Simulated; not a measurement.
# S, a composed functional: a self-consistent calculation at fixed positions

Program: an electronic-structure code (development build), plane waves with its own PAW datasets. The system is an isolated atom, molecule or cluster in a periodic box.

## Input

Lengths are in Å, energies in eV and positions fractional. Keys for the starting density, mixing and convergence are left out.

```yaml
crystal:
  lattice:
    - [8.46168, 0.0, 0.0]
    - [0.0, 11.062118, 0.0]
    - [0.0, 0.0, 8.563601]
  atoms:
    - { symbol: S, position: [0.13994, 0.634009, 0.130881] }
kpoints:
  mp_grid: { grid: [1, 1, 1], shift: [0.0, 0.0, 0.0] }
magnetization:
  spin_polarized: false
scf:
  occupations: { method: gaussian, width: 0.1484 }
  lower_state_search: "off"
hamiltonian:
  pseudopotentials: { kind: paw }
  xc: { exchange: { pbe: 0.66, rpw86: 0.34 }, correlation: pbe }
basis:
  ecutwfc: 420
```

## Result

- Free energy: -903.1238 eV per cell, -903.1238 eV per atom (its zero depends on the PAW datasets)
- Energy extrapolated to zero smearing: -903.0094 eV per cell
- Valence electrons: 6
- k-points at the start of the run: 1
- Spin: not polarised

Electrons near each atom are the smooth valence density's integral over a sphere (radii in Å: S 1.32). The spheres may overlap, only waves up to 11 Å⁻¹ are summed, and the values aren't ionic charges.

| Atom | Electrons |
|---|---|
| S 1 | 4.69 |

Long-wave Fourier components of the smooth valence density, as its integral over the cell times exp(-iG·r), in electrons:

| h k l | d, Å | Re | Im |
|---|---|---|---|
| 0 1 0 | 11.062 | -3.73 | 4.18 |
| 0 0 1 | 8.564 | 3.64 | -3.92 |
| 1 0 0 | 8.462 | 3.41 | -4.11 |
| 0 1 1 | 6.772 | 0.47 | 4.99 |
| 0 1 -1 | 6.772 | -5.01 | 0.10 |
| 1 1 0 | 6.721 | 0.75 | 4.94 |
| 1 -1 0 | 6.721 | -4.99 | 0.19 |
| 1 0 1 | 6.019 | -0.62 | -4.74 |
| 1 0 -1 | 6.019 | 4.77 | -0.27 |
| 0 2 0 | 5.531 | -0.52 | -4.56 |
| 1 1 1 | 5.287 | 3.70 | 2.52 |
| 1 1 -1 | 5.287 | -2.78 | 3.50 |
| 1 -1 1 | 5.287 | -2.92 | 3.39 |
| 1 -1 -1 | 5.287 | -3.16 | -3.16 |

This state isn't known to be the ground state.
